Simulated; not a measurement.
# Ba2O7H3, LDA with spin-orbit coupling: a self-consistent calculation at fixed positions

Program: an electronic-structure code (development build), plane waves with its own PAW datasets. The cell is a known structure type with other elements put in, then strained and with its atoms displaced. It was generated, and needn't be a real material.

## Input

Lengths are in Å, energies in eV and positions fractional. Keys for the starting density, mixing and convergence are left out.

```yaml
crystal:
  lattice:
    - [3.430264, 5.918131, 0.026209]
    - [-3.455549, 5.93273, 0.01954]
    - [0.003672, 0.014543, 3.725886]
  atoms:
    - { symbol: Ba, position: [0.330241, 0.32904, 0.018728] }
    - { symbol: Ba, position: [0.664447, 0.671351, 0.00152] }
    - { symbol: O, position: [0.163264, 0.023928, 0.99469] }
    - { symbol: O, position: [0.999847, 0.816471, 0.01041] }
    - { symbol: O, position: [0.814517, 0.182058, 0.014154] }
    - { symbol: O, position: [0.00236, 0.018912, 0.989767] }
    - { symbol: O, position: [0.44014, 0.559451, 0.474732] }
    - { symbol: O, position: [0.548626, 0.010626, 0.519684] }
    - { symbol: O, position: [0.005336, 0.444674, 0.492188] }
    - { symbol: H, position: [0.312474, 0.693163, 0.483772] }
    - { symbol: H, position: [0.679791, 0.994776, 0.492446] }
    - { symbol: H, position: [0.001831, 0.308597, 0.524141] }
kpoints:
  mp_grid: { grid: [3, 3, 5], shift: [0.5, 0.5, 0.5] }
magnetization:
  noncollinear: true
  spin_orbit: true
scf:
  occupations: { method: gaussian, width: 0.1181 }
hamiltonian:
  pseudopotentials: { kind: paw_fr }
  xc: lda
basis:
  ecutwfc: 420
```

## Result

- Free energy: -15495.8753 eV per cell, -1291.3229 eV per atom (its zero depends on the PAW datasets)
- Energy extrapolated to zero smearing: -15495.8628 eV per cell
- Valence electrons: 65
- k-points at the start of the run: 23
- Spin: spinor wavefunctions, with every site's spin moment under 0.01 μB

Electrons near each atom are the smooth valence density's integral over a sphere (radii in Å: Ba 1.40, O 0.95, H 0.66). The spheres may overlap, only waves up to 11 Å⁻¹ are summed, and the values aren't ionic charges.

| Atom | Electrons |
|---|---|
| Ba 1 | 7.40 |
| Ba 2 | 7.37 |
| O 3 | 6.41 |
| O 4 | 5.65 |
| O 5 | 6.06 |
| O 6 | 7.08 |
| O 7 | 5.86 |
| O 8 | 5.92 |
| O 9 | 5.81 |
| H 10 | 1.25 |
| H 11 | 1.41 |
| H 12 | 1.10 |

Long-wave Fourier components of the smooth valence density, as its integral over the cell times exp(-iG·r), in electrons:

| h k l | d, Å | Re | Im |
|---|---|---|---|
| 0 1 0 | 5.965 | 3.48 | -1.61 |
| 1 0 0 | 5.943 | 3.64 | -0.42 |
| 1 1 0 | 5.925 | 2.51 | -0.35 |
| 0 0 1 | 3.726 | 11.6 | -1.32 |
| 1 -1 0 | 3.443 | 7.93 | 4.00 |
| 1 2 0 | 3.433 | 6.52 | 2.22 |
| 2 1 0 | 3.420 | 7.35 | -3.18 |
| 1 1 1 | 3.165 | 12.8 | -1.87 |
| 1 0 1 | 3.165 | 12.6 | 0.80 |
| 0 1 1 | 3.163 | 12.5 | 0.90 |
| 0 1 -1 | 3.157 | 12.6 | -2.74 |
| 1 0 -1 | 3.149 | 13.3 | 0.49 |
| 1 1 -1 | 3.143 | 11.6 | 0.30 |
| 0 2 0 | 2.982 | 9.37 | -2.94 |

A later search on this cell and these settings reached a lower state, so the state above isn't the ground state.
